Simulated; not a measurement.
# Nb3Ge6, a composed functional: a self-consistent calculation at fixed positions

Program: an electronic-structure code (development build), plane waves with its own PAW datasets. The cell is a slab in vacuum. It was generated, and needn't be a real material.

## Input

Lengths are in Å, energies in eV and positions fractional. Keys for the starting density, mixing and convergence are left out.

```yaml
crystal:
  lattice:
    - [5.033565, 0.0, 0.0]
    - [0.307584, 6.536685, 0.0]
    - [0.0, 0.0, 20.74795768]
  atoms:
    - { symbol: Nb, position: [0.7144, 0.521051, 0.48099822] }
    - { symbol: Nb, position: [0.210747, 0.822426, 0.47725135] }
    - { symbol: Nb, position: [0.959647, 0.214254, 0.59032112] }
    - { symbol: Ge, position: [0.177697, 0.511844, 0.40967888] }
    - { symbol: Ge, position: [0.727881, 0.847785, 0.55166204] }
    - { symbol: Ge, position: [0.491072, 0.193619, 0.51834047] }
    - { symbol: Ge, position: [0.219518, 0.52009, 0.55407062] }
    - { symbol: Ge, position: [0.727644, 0.849629, 0.41118598] }
    - { symbol: Ge, position: [0.959007, 0.190683, 0.43631363] }
kpoints:
  mp_grid: { grid: [4, 3, 1], shift: [0.0, 0.5, 0.0] }
magnetization:
  spin_polarized: false
scf:
  occupations: { method: fermi_dirac }
  lower_state_search: "off"
hamiltonian:
  pseudopotentials: { kind: paw }
  xc:
    exchange: { pbe: { weight: 1.0, kappa: 0.995, mu: 0.164 } }
    correlation: { pbe: { weight: 1.0, beta: 0.0525 } }
efield:
  axis: 3
  dipole_correction: true
basis:
  ecutwfc: 420
```

## Result

- Free energy: -39200.6494 eV per cell, -4355.6277 eV per atom (its zero depends on the PAW datasets)
- Energy extrapolated to zero smearing: -39200.5060 eV per cell
- Valence electrons: 123
- k-points at the start of the run: 7
- Spin: not polarised

Electrons near each atom are the smooth valence density's integral over a sphere (radii in Å: Nb 1.40, Ge 1.40). The spheres may overlap, only waves up to 11 Å⁻¹ are summed, and the values aren't ionic charges.

| Atom | Electrons |
|---|---|
| Nb 1 | 11.46 |
| Nb 2 | 11.35 |
| Nb 3 | 11.13 |
| Ge 4 | 12.97 |
| Ge 5 | 12.92 |
| Ge 6 | 13.02 |
| Ge 7 | 13.06 |
| Ge 8 | 12.87 |
| Ge 9 | 12.96 |

Long-wave Fourier components of the smooth valence density, as the integral over the cell of the density times exp(-iG·r), in electrons:

| h k l | d, Å | Re | Im |
|---|---|---|---|
| 0 0 1 | 20.748 | -112 | -6.07 |
| 0 0 2 | 10.374 | 84.1 | 9.55 |
| 0 0 3 | 6.916 | -47.3 | -8.89 |
| 0 1 0 | 6.537 | -5.23 | 0.27 |
| 0 1 1 | 6.235 | 10.7 | 1.15 |
| 0 1 -1 | 6.235 | -1.32 | -2.00 |
| 0 1 2 | 5.530 | -12.5 | -1.48 |
| 0 1 -2 | 5.530 | 5.91 | 3.00 |
| 0 0 4 | 5.187 | 12.3 | 4.17 |
| 1 0 0 | 5.028 | 13.6 | 6.06 |
| 1 0 1 | 4.887 | -10.2 | -7.91 |
| 1 0 -1 | 4.887 | -10.9 | -2.87 |
| 0 1 3 | 4.751 | 9.76 | 0.61 |
| 0 1 -3 | 4.751 | -6.66 | -2.56 |

This state isn't known to be the ground state.
